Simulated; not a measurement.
# Y4F4S3, r2SCAN: a self-consistent calculation at fixed positions

Program: an electronic-structure code (development build), plane waves with its own PAW datasets. The cell is a crystal's, with a point defect. It was generated, and needn't be a real material.

## Input

Lengths are in Å, energies in eV and positions fractional. Keys for the starting density, mixing and convergence are left out.

```yaml
crystal:
  lattice:
    - [4.061837, -0.027901, 0.071558]
    - [-2.055082, 3.29728, 0.021519]
    - [0.294444, 0.27224, 16.188768]
  atoms:
    - { symbol: "Y", position: [0.341256, 0.669525, 0.24854] }
    - { symbol: "Y", position: [0.66826, 0.332369, 0.745732] }
    - { symbol: F, position: [0.338058, 0.65732, 0.752131] }
    - { symbol: F, position: [0.666694, 0.338989, 0.246703] }
    - { symbol: S, position: [0.323133, 0.664825, 0.085583] }
    - { symbol: S, position: [0.649025, 0.314618, 0.58508] }
    - { symbol: S, position: [0.66172, 0.327236, 0.913781] }
    - { symbol: F, position: [0.008727, 0.003461, 0.249528] }
    - { symbol: F, position: [0.992976, 0.998525, 0.748548] }
    - { symbol: "Y", position: [0.004034, 0.006996, 0.001344] }
    - { symbol: "Y", position: [0.99517, 0.993259, 0.502083] }
kpoints:
  mp_grid: { grid: [5, 6, 2], shift: [0.0, 0.0, 0.0] }
magnetization:
  spin_polarized: false
scf:
  occupations: { method: fermi_dirac }
  lower_state_search: "off"
hamiltonian:
  pseudopotentials: { kind: paw }
  xc: r2scan
basis:
  ecutwfc: 500
```

## Result

- Free energy: -21417.5911 eV per cell, -1947.0537 eV per atom (its zero depends on the PAW datasets)
- Energy extrapolated to zero smearing: -21417.5644 eV per cell
- Valence electrons: 90
- k-points at the start of the run: 32
- Spin: not polarised

Electrons near each atom are the smooth valence density's integral over a sphere (radii in Å: Y 1.40, F 0.96, S 1.32). The spheres may overlap, only waves up to 11 Å⁻¹ are summed, and the values aren't ionic charges.

| Atom | Electrons |
|---|---|
| Y 1 | 8.86 |
| Y 2 | 8.92 |
| F 3 | 6.82 |
| F 4 | 6.82 |
| S 5 | 5.57 |
| S 6 | 5.57 |
| S 7 | 5.52 |
| F 8 | 6.82 |
| F 9 | 6.82 |
| Y 10 | 8.93 |
| Y 11 | 8.80 |

Long-wave Fourier components of the smooth valence density, as its integral over the cell times exp(-iG·r), in electrons:

| h k l | d, Å | Re | Im |
|---|---|---|---|
| 0 0 1 | 16.174 | 5.01 | 3.05 |
| 0 0 2 | 8.087 | -19.3 | -6.00 |
| 0 0 3 | 5.391 | -0.45 | 4.75 |
| 0 0 4 | 4.043 | 45.5 | -2.34 |
| 1 -1 0 | 3.476 | 7.29 | -2.57 |
| 1 0 0 | 3.429 | 6.14 | 2.68 |
| 1 -1 1 | 3.407 | 2.32 | 1.95 |
| 1 -1 -1 | 3.390 | -5.23 | 3.28 |
| 1 0 1 | 3.388 | -6.00 | -3.71 |
| 1 0 -1 | 3.322 | 3.71 | -1.86 |
| 0 1 0 | 3.282 | 6.71 | -2.97 |
| 0 1 1 | 3.238 | 2.65 | 1.26 |
| 0 0 5 | 3.235 | -2.35 | 1.44 |
| 1 0 2 | 3.214 | 7.18 | 1.98 |

This state isn't known to be the ground state.
